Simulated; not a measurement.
# TaIF, revPBE: a self-consistent calculation at fixed positions

Program: an electronic-structure code (development build), plane waves with its own PAW datasets. The system is an isolated atom, molecule or cluster in a periodic box.

## Input

Lengths are in Å, energies in eV and positions fractional. Keys for the starting density, mixing and convergence are left out.

```yaml
crystal:
  lattice:
    - [11.538403, 0.0, 0.0]
    - [0.0, 10.862809, 0.0]
    - [0.0, 0.0, 11.460011]
  atoms:
    - { symbol: Ta, position: [0.531922738, 0.403550647, 0.604828011] }
    - { symbol: I, position: [0.37992205, 0.420626056, 0.382520899] }
    - { symbol: F, position: [0.62007795, 0.596449353, 0.617479101] }
kpoints:
  mp_grid: { grid: [1, 1, 1], shift: [0.0, 0.0, 0.0] }
magnetization:
  spin_polarized: false
scf:
  occupations: { method: gaussian, width: 0.0213 }
  lower_state_search: "off"
hamiltonian:
  pseudopotentials: { kind: paw }
  xc: revpbe
basis:
  ecutwfc: 420
```

## Result

- Free energy: -18264.5630 eV per cell, -6088.1877 eV per atom (its zero depends on the PAW datasets)
- Energy extrapolated to zero smearing: -18264.5570 eV per cell
- Valence electrons: 37
- k-points at the start of the run: 1
- Spin: not polarised

Electrons near each atom are the smooth valence density's integral over a sphere (radii in Å: Ta 1.40, I 1.40, F 0.96). The spheres may overlap, only waves up to 11 Å⁻¹ are summed, and the values aren't ionic charges.

| Atom | Electrons |
|---|---|
| Ta 1 | 10.49 |
| I 2 | 14.98 |
| F 3 | 6.55 |

Long-wave Fourier components of the smooth valence density, as its integral over the cell times exp(-iG·r), in electrons:

| h k l | d, Å | Re | Im |
|---|---|---|---|
| 1 0 0 | 11.538 | -28.8 | -3.97 |
| 0 0 1 | 11.460 | -26.8 | 1.05 |
| 0 1 0 | 10.863 | -29.9 | -10.5 |
| 1 0 1 | 8.131 | 9.24 | 0.19 |
| 1 0 -1 | 8.131 | 32.7 | 5.07 |
| 1 1 0 | 7.909 | 16.6 | 12.5 |
| 1 -1 0 | 7.909 | 29.7 | -5.10 |
| 0 1 1 | 7.884 | 17.9 | 7.39 |
| 0 1 -1 | 7.884 | 25.5 | 7.87 |
| 1 1 1 | 6.509 | -0.88 | -5.19 |
| 1 1 -1 | 6.509 | -23.7 | -12.6 |
| 1 -1 1 | 6.509 | -13.8 | 3.22 |
| 1 -1 -1 | 6.509 | -29.3 | 4.67 |
| 2 0 0 | 5.769 | 10.7 | 3.86 |

This state isn't known to be the ground state.
